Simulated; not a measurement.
# Fe3PdGe2Er2S2, a composed functional: a self-consistent calculation at fixed positions

Program: an electronic-structure code (development build), plane waves with its own PAW datasets. The cell is a stack of two films. It was generated, and needn't be a real material.

## Input

Lengths are in Å, energies in eV and positions fractional. Keys for the starting density, mixing and convergence are left out.

```yaml
crystal:
  lattice:
    - [3.698646, 0.035844, -0.001667]
    - [0.035844, 3.726538, 0.00349]
    - [-0.005278, 0.011052, 11.748822]
  atoms:
    - { symbol: Fe, position: [0.117355, 0.654547, 0.081487] }
    - { symbol: Fe, position: [0.125719, 0.16628, 0.241815] }
    - { symbol: Fe, position: [0.618239, 0.180831, 0.080793] }
    - { symbol: Pd, position: [0.616291, 0.668843, 0.243756] }
    - { symbol: Ge, position: [0.499066, 0.917463, 0.663245] }
    - { symbol: Ge, position: [0.007721, 0.410894, 0.666649] }
    - { symbol: Er, position: [0.505479, 0.405573, 0.842936] }
    - { symbol: Er, position: [0.000446, 0.912851, 0.479538] }
    - { symbol: S, position: [0.473372, 0.419703, 0.411854] }
    - { symbol: S, position: [0.995081, 0.902302, 0.921936] }
kpoints:
  mp_grid: { grid: [5, 5, 2], shift: [0.0, 0.5, 0.5] }
magnetization:
  spin_polarized: false
scf:
  occupations: { method: cold, width: 0.0175 }
  lower_state_search: "off"
hamiltonian:
  pseudopotentials: { kind: paw }
  xc: { exchange: rpw86, correlation: lyp }
basis:
  ecutwfc: 420
```

## Result

- Free energy: -55309.0808 eV per cell, -5530.9081 eV per atom (its zero depends on the PAW datasets)
- Energy extrapolated to zero smearing: -55309.0816 eV per cell
- Valence electrons: 150
- k-points at the start of the run: 25
- Spin: not polarised

Electrons near each atom are the smooth valence density's integral over a sphere (radii in Å: Fe 1.40, Pd 1.40, Ge 1.40, Er 1.40, S 1.32). The spheres may overlap, only waves up to 11 Å⁻¹ are summed, and the values aren't ionic charges.

| Atom | Electrons |
|---|---|
| Fe 1 | 15.87 |
| Fe 2 | 15.63 |
| Fe 3 | 15.59 |
| Pd 4 | 17.56 |
| Ge 5 | 13.27 |
| Ge 6 | 13.27 |
| Er 7 | 20.22 |
| Er 8 | 20.19 |
| S 9 | 5.63 |
| S 10 | 5.60 |

Long-wave Fourier components of the smooth valence density, as its integral over the cell times exp(-iG·r), in electrons:

| h k l | d, Å | Re | Im |
|---|---|---|---|
| 0 0 1 | 11.749 | 5.69 | -10.1 |
| 0 0 2 | 5.874 | -11.2 | -18.4 |
| 0 0 3 | 3.916 | -12.1 | -2.07 |
| 0 1 0 | 3.726 | -1.58 | -1.02 |
| 1 0 0 | 3.698 | -0.94 | -0.61 |
| 0 1 1 | 3.554 | -10.4 | -20.0 |
| 0 1 -1 | 3.550 | -25.1 | -2.15 |
| 1 0 -1 | 3.528 | -18.2 | 12.3 |
| 1 0 1 | 3.527 | -19.1 | -9.95 |
| 0 1 2 | 3.149 | 21.2 | 3.04 |
| 0 1 -2 | 3.144 | 12.4 | 18.1 |
| 1 0 -2 | 3.131 | 21.8 | 10.3 |
| 1 0 2 | 3.128 | 20.1 | -9.90 |
| 0 0 4 | 2.937 | 1.99 | 1.18 |

This state isn't known to be the ground state.
